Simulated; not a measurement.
# Al3Tm2Si2, PBE +U: a self-consistent calculation at fixed positions

Program: an electronic-structure code (development build), plane waves with its own PAW datasets. The cell matches entry 1535332 of the Crystallography Open Database, at 1.025 times its volume per atom.

## Input

Lengths are in Å, energies in eV and positions fractional. Keys for the starting density, mixing and convergence are left out.

```yaml
crystal:
  lattice:
    - [5.04571883, 2.01296426, 0.0]
    - [5.04571883, -2.01296426, 0.0]
    - [1.19467201, 0.0, -6.47237675]
  atoms:
    - { symbol: Al, position: [0.0, 0.0, 0.0] }
    - { symbol: Tm, position: [0.61933, 0.61933, 0.67687], spin: 2.0 }
    - { symbol: Tm, position: [0.38067, 0.38067, 0.32313], spin: -2.0 }
    - { symbol: Al, position: [0.3051, 0.3051, 0.8669] }
    - { symbol: Al, position: [0.6949, 0.6949, 0.1331] }
    - { symbol: Si, position: [0.0943, 0.0943, 0.3613] }
    - { symbol: Si, position: [0.9057, 0.9057, 0.6387] }
kpoints:
  mp_grid: { grid: [5, 5, 3], shift: [0.5, 0.5, 0.5] }
magnetization:
  spin_polarized: true
scf:
  occupations: { method: cold, width: 0.2077 }
hamiltonian:
  pseudopotentials: { kind: paw }
  xc: pbe
  hubbard:
    projectors: all-electron-ortho-atomic
    sites: [{ species: Tm, l: f, u_eff: 5.99 }]
basis:
  ecutwfc: 420
```

## Result

- Free energy: -28708.4688 eV per cell, -4101.2098 eV per atom (its zero depends on the PAW datasets)
- Energy extrapolated to zero smearing: -28708.4689 eV per cell
- Valence electrons: 63
- k-points at the start of the run: 24
- Spin: collinear
- Total spin moment of the cell: about 0.0 μB

Electrons near each atom are the smooth valence density's integral over a sphere (radii in Å: Al 1.40, Tm 1.40, Si 1.40). The spheres may overlap, only waves up to 11 Å⁻¹ are summed, and the values aren't ionic charges. The spin moments are the program's own, from other spheres that don't overlap.

| Atom | Electrons | Spin moment, μB |
|---|---|---|
| Al 1 | 2.05 | 0.00 |
| Tm 2 | 21.09 | 1.06 |
| Tm 3 | 21.09 | -1.06 |
| Al 4 | 2.11 | 0.00 |
| Al 5 | 2.11 | 0.00 |
| Si 6 | 3.50 | 0.00 |
| Si 7 | 3.50 | 0.00 |

Long-wave Fourier components of the smooth valence density, as its integral over the cell times exp(-iG·r), in electrons:

| h k l | d, Å | Re | Im |
|---|---|---|---|
| 0 0 1 | 6.472 | -17.5 | 0.00 |
| 1 1 0 | 4.962 | 3.82 | 0.00 |
| 1 1 1 | 4.336 | 26.9 | 0.00 |
| 0 1 0 | 3.731 | -22.6 | 0.00 |
| 1 0 0 | 3.731 | -22.6 | 0.00 |
| 1 1 -1 | 3.632 | -29.9 | 0.00 |
| 0 1 1 | 3.332 | -10.9 | 0.00 |
| 1 0 1 | 3.332 | -10.9 | 0.00 |
| 0 0 2 | 3.236 | -20.0 | 0.00 |
| 0 1 -1 | 3.141 | 29.6 | 0.00 |
| 1 0 -1 | 3.141 | 29.6 | 0.00 |
| 1 1 2 | 2.968 | -24.6 | 0.00 |
| 1 2 0 | 2.556 | 18.1 | 0.00 |
| 2 1 0 | 2.556 | 18.1 | 0.00 |

This state isn't known to be the ground state. An open f shell has many self-consistent states, and a run often ends in a higher one.
